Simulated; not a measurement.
# Lu2Ti4O8, a composed functional: a self-consistent calculation at fixed positions

Program: an electronic-structure code (development build), plane waves with its own PAW datasets. The cell is a known structure type with other elements put in, at an estimated volume. It was generated, and needn't be a real material.

## Input

Lengths are in Å, energies in eV and positions fractional. Keys for the starting density, mixing and convergence are left out.

```yaml
crystal:
  lattice:
    - [0.0, 4.468925, 4.468925]
    - [4.468925, 0.0, 4.468925]
    - [4.468925, 4.468925, 0.0]
  atoms:
    - { symbol: Lu, position: [0.0, 0.0, 0.0] }
    - { symbol: Lu, position: [0.25, 0.25, 0.25] }
    - { symbol: Ti, position: [0.625, 0.625, 0.625] }
    - { symbol: Ti, position: [0.125, 0.625, 0.625] }
    - { symbol: Ti, position: [0.625, 0.625, 0.125] }
    - { symbol: Ti, position: [0.625, 0.125, 0.625] }
    - { symbol: O, position: [0.39, 0.39, 0.39] }
    - { symbol: O, position: [0.42, 0.86, 0.86] }
    - { symbol: O, position: [0.39, 0.39, 0.83] }
    - { symbol: O, position: [0.86, 0.42, 0.86] }
    - { symbol: O, position: [0.83, 0.39, 0.39] }
    - { symbol: O, position: [0.86, 0.86, 0.86] }
    - { symbol: O, position: [0.39, 0.83, 0.39] }
    - { symbol: O, position: [0.86, 0.86, 0.42] }
kpoints:
  mp_grid: { grid: [4, 4, 4], shift: [0.0, 0.0, 0.0] }
magnetization:
  spin_polarized: false
scf:
  occupations: { method: cold, width: 0.0873 }
  lower_state_search: "off"
hamiltonian:
  pseudopotentials: { kind: paw }
  xc: { exchange: pbe, correlation: none }
basis:
  ecutwfc: 420
```

## Result

- Free energy: -43627.3405 eV per cell, -3116.2386 eV per atom (its zero depends on the PAW datasets)
- Energy extrapolated to zero smearing: -43627.3426 eV per cell
- Valence electrons: 146
- k-points at the start of the run: 8
- Spin: not polarised

Electrons near each atom are the smooth valence density's integral over a sphere (radii in Å: Lu 1.40, Ti 1.40, O 0.95). The spheres may overlap, only waves up to 11 Å⁻¹ are summed, and the values aren't ionic charges.

| Atom | Electrons |
|---|---|
| Lu 1 | 23.11 |
| Lu 2 | 23.11 |
| Ti 3 | 11.26 |
| Ti 4 | 11.26 |
| Ti 5 | 11.26 |
| Ti 6 | 11.26 |
| O 7 | 5.76 |
| O 8 | 5.76 |
| O 9 | 5.76 |
| O 10 | 5.76 |
| O 11 | 5.76 |
| O 12 | 5.76 |
| O 13 | 5.76 |
| O 14 | 5.76 |

Long-wave Fourier components of the smooth valence density, as its integral over the cell times exp(-iG·r), in electrons:

| h k l | d, Å | Re | Im |
|---|---|---|---|
| 0 0 1 | 5.160 | 3.15 | -3.15 |
| 0 1 0 | 5.160 | 3.15 | -3.15 |
| 1 0 0 | 5.160 | 3.15 | -3.15 |
| 1 1 1 | 5.160 | 3.15 | 3.15 |
| 0 1 -1 | 3.160 | 36.6 | 0.00 |
| 1 0 -1 | 3.160 | 36.6 | 0.00 |
| 1 1 2 | 3.160 | 36.6 | 0.00 |
| 1 2 1 | 3.160 | 36.6 | 0.00 |
| 1 -1 0 | 3.160 | 36.6 | 0.00 |
| 2 1 1 | 3.160 | 36.6 | 0.00 |
| 0 1 2 | 2.695 | 24.5 | 24.5 |
| 0 2 1 | 2.695 | 24.5 | 24.5 |
| 1 0 2 | 2.695 | 24.5 | 24.5 |
| 1 1 -1 | 2.695 | 24.5 | -24.5 |

This state isn't known to be the ground state.
